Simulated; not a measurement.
# C8Rb8Pd4, PBE: a self-consistent calculation at fixed positions

Program: an electronic-structure code (development build), plane waves with its own PAW datasets. The cell is a slab in vacuum. It was generated, and needn't be a real material.

## Input

Lengths are in Å, energies in eV and positions fractional. Keys for the starting density, mixing and convergence are left out.

```yaml
crystal:
  lattice:
    - [5.15775, 0.0, 0.0]
    - [-0.684286, 5.535978, 0.0]
    - [0.0, 0.0, 34.36296603]
  atoms:
    - { symbol: C, position: [0.383242, 0.088915, 0.24781758] }
    - { symbol: C, position: [0.369409, 0.638974, 0.38705725] }
    - { symbol: C, position: [0.378785, 0.210685, 0.52335402] }
    - { symbol: C, position: [0.351637, 0.758534, 0.66203737] }
    - { symbol: C, position: [0.61867, 0.080225, 0.24735932] }
    - { symbol: C, position: [0.610117, 0.643387, 0.3869876] }
    - { symbol: C, position: [0.600308, 0.202979, 0.52451707] }
    - { symbol: C, position: [0.584628, 0.750182, 0.6608844] }
    - { symbol: Rb, position: [0.266888, 0.600887, 0.29512318] }
    - { symbol: Rb, position: [0.264207, 0.161114, 0.43108267] }
    - { symbol: Rb, position: [0.261464, 0.726085, 0.5710528] }
    - { symbol: Rb, position: [0.243769, 0.275342, 0.70814235] }
    - { symbol: Rb, position: [0.723389, 0.13348, 0.33808269] }
    - { symbol: Rb, position: [0.707775, 0.673369, 0.47959806] }
    - { symbol: Rb, position: [0.681539, 0.234687, 0.61488758] }
    - { symbol: Rb, position: [0.69168, 0.790033, 0.75264068] }
    - { symbol: Pd, position: [0.987429, 0.086399, 0.24925925] }
    - { symbol: Pd, position: [0.987689, 0.637934, 0.38719565] }
    - { symbol: Pd, position: [0.985968, 0.201268, 0.52341542] }
    - { symbol: Pd, position: [0.9685, 0.743239, 0.66143889] }
kpoints:
  mp_grid: { grid: [4, 3, 1], shift: [0.0, 0.0, 0.0] }
magnetization:
  spin_polarized: false
scf:
  occupations: { method: fermi_dirac }
  lower_state_search: "off"
hamiltonian:
  pseudopotentials: { kind: paw }
  xc: pbe
efield:
  axis: 3
  dipole_correction: true
basis:
  ecutwfc: 420
```

## Result

- Free energy: -56032.9964 eV per cell, -2801.6498 eV per atom (its zero depends on the PAW datasets)
- Energy extrapolated to zero smearing: -56032.9106 eV per cell
- Valence electrons: 176
- k-points at the start of the run: 7
- Spin: not polarised

Electrons near each atom are the smooth valence density's integral over a sphere (radii in Å: C 1.06, Rb 1.40, Pd 1.40). The spheres may overlap, only waves up to 11 Å⁻¹ are summed, and the values aren't ionic charges.

| Atom | Electrons |
|---|---|
| C 1 | 4.31 |
| C 2 | 4.36 |
| C 3 | 4.58 |
| C 4 | 4.44 |
| C 5 | 4.41 |
| C 6 | 4.37 |
| C 7 | 4.60 |
| C 8 | 4.43 |
| Rb 9 | 7.46 |
| Rb 10 | 7.47 |
| Rb 11 | 7.47 |
| Rb 12 | 7.46 |
| Rb 13 | 7.47 |
| Rb 14 | 7.47 |
| Rb 15 | 7.47 |
| Rb 16 | 7.45 |
| Pd 17 | 17.47 |
| Pd 18 | 17.64 |
| Pd 19 | 17.55 |
| Pd 20 | 17.60 |

Long-wave Fourier components of the smooth valence density, as its integral over the cell times exp(-iG·r), in electrons:

| h k l | d, Å | Re | Im |
|---|---|---|---|
| 0 0 1 | 34.363 | -99.8 | -10.7 |
| 0 0 2 | 17.181 | -15.3 | -3.85 |
| 0 0 3 | 11.454 | 27.9 | 11.5 |
| 0 0 4 | 8.591 | 13.1 | 8.90 |
| 0 0 5 | 6.873 | -10.4 | -13.6 |
| 0 0 6 | 5.727 | -4.63 | -24.1 |
| 0 1 0 | 5.536 | 10.7 | 5.81 |
| 0 1 1 | 5.465 | -12.2 | -10.5 |
| 0 1 -1 | 5.465 | 21.6 | 6.23 |
| 0 1 2 | 5.269 | -17.4 | -25.4 |
| 0 1 -2 | 5.269 | -11.2 | -0.65 |
| 1 0 0 | 5.119 | 31.8 | 3.89 |
| 1 0 1 | 5.063 | -21.6 | -10.4 |
| 1 0 -1 | 5.063 | -14.4 | 7.53 |

This state isn't known to be the ground state.
